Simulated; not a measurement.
# Re2B4, PBE: a self-consistent calculation at fixed positions

Program: an electronic-structure code (development build), plane waves with its own PAW datasets. The cell matches entry 2310090 of the Crystallography Open Database, at 1.040 times its volume per atom.

## Input

Lengths are in Å, energies in eV and positions fractional. Keys for the starting density, mixing and convergence are left out.

```yaml
crystal:
  lattice:
    - [1.46906, 2.544483, 0.0]
    - [-1.46906, 2.544483, 0.0]
    - [0.0, 0.0, 7.576298]
  atoms:
    - { symbol: Re, position: [0.3333, 0.3334, 0.25] }
    - { symbol: Re, position: [0.6666, 0.6667, 0.75] }
    - { symbol: B, position: [0.3333, 0.3334, 0.548] }
    - { symbol: B, position: [0.6666, 0.6667, 0.048] }
    - { symbol: B, position: [0.3333, 0.3334, 0.952] }
    - { symbol: B, position: [0.6667, 0.6667, 0.452] }
kpoints:
  mp_grid: { grid: [7, 7, 3], shift: [0.0, 0.0, 0.0] }
magnetization:
  spin_polarized: false
scf:
  occupations: { method: fermi_dirac }
  lower_state_search: "off"
hamiltonian:
  pseudopotentials: { kind: paw }
  xc: pbe
basis:
  ecutwfc: 420
```

## Result

- Free energy: -22362.3301 eV per cell, -3727.0550 eV per atom (its zero depends on the PAW datasets)
- Energy extrapolated to zero smearing: -22362.2966 eV per cell
- Valence electrons: 42
- k-points at the start of the run: 74
- Spin: not polarised

Electrons near each atom are the smooth valence density's integral over a sphere (radii in Å: Re 1.40, B 1.15). The spheres may overlap, only waves up to 11 Å⁻¹ are summed, and the values aren't ionic charges.

| Atom | Electrons |
|---|---|
| Re 1 | 14.06 |
| Re 2 | 14.06 |
| B 3 | 3.33 |
| B 4 | 3.33 |
| B 5 | 3.33 |
| B 6 | 3.33 |

Long-wave Fourier components of the smooth valence density, as its integral over the cell times exp(-iG·r), in electrons:

| h k l | d, Å | Re | Im |
|---|---|---|---|
| 0 0 2 | 3.788 | -14.1 | 0.00 |
| 0 1 0 | 2.545 | -8.77 | 0.00 |
| 1 0 0 | 2.545 | -8.77 | 0.00 |
| 1 1 0 | 2.545 | -8.77 | 0.00 |
| 0 1 1 | 2.412 | -9.81 | 0.00 |
| 0 1 -1 | 2.412 | 9.81 | 0.00 |
| 1 0 1 | 2.412 | -9.81 | 0.00 |
| 1 0 -1 | 2.412 | 9.81 | 0.00 |
| 1 1 1 | 2.412 | 9.81 | 0.00 |
| 1 1 -1 | 2.412 | -9.81 | 0.00 |
| 0 1 2 | 2.112 | 3.95 | 0.00 |
| 0 1 -2 | 2.112 | 3.95 | 0.00 |
| 1 0 2 | 2.112 | 3.95 | 0.00 |
| 1 0 -2 | 2.112 | 3.95 | 0.00 |

This state isn't known to be the ground state.
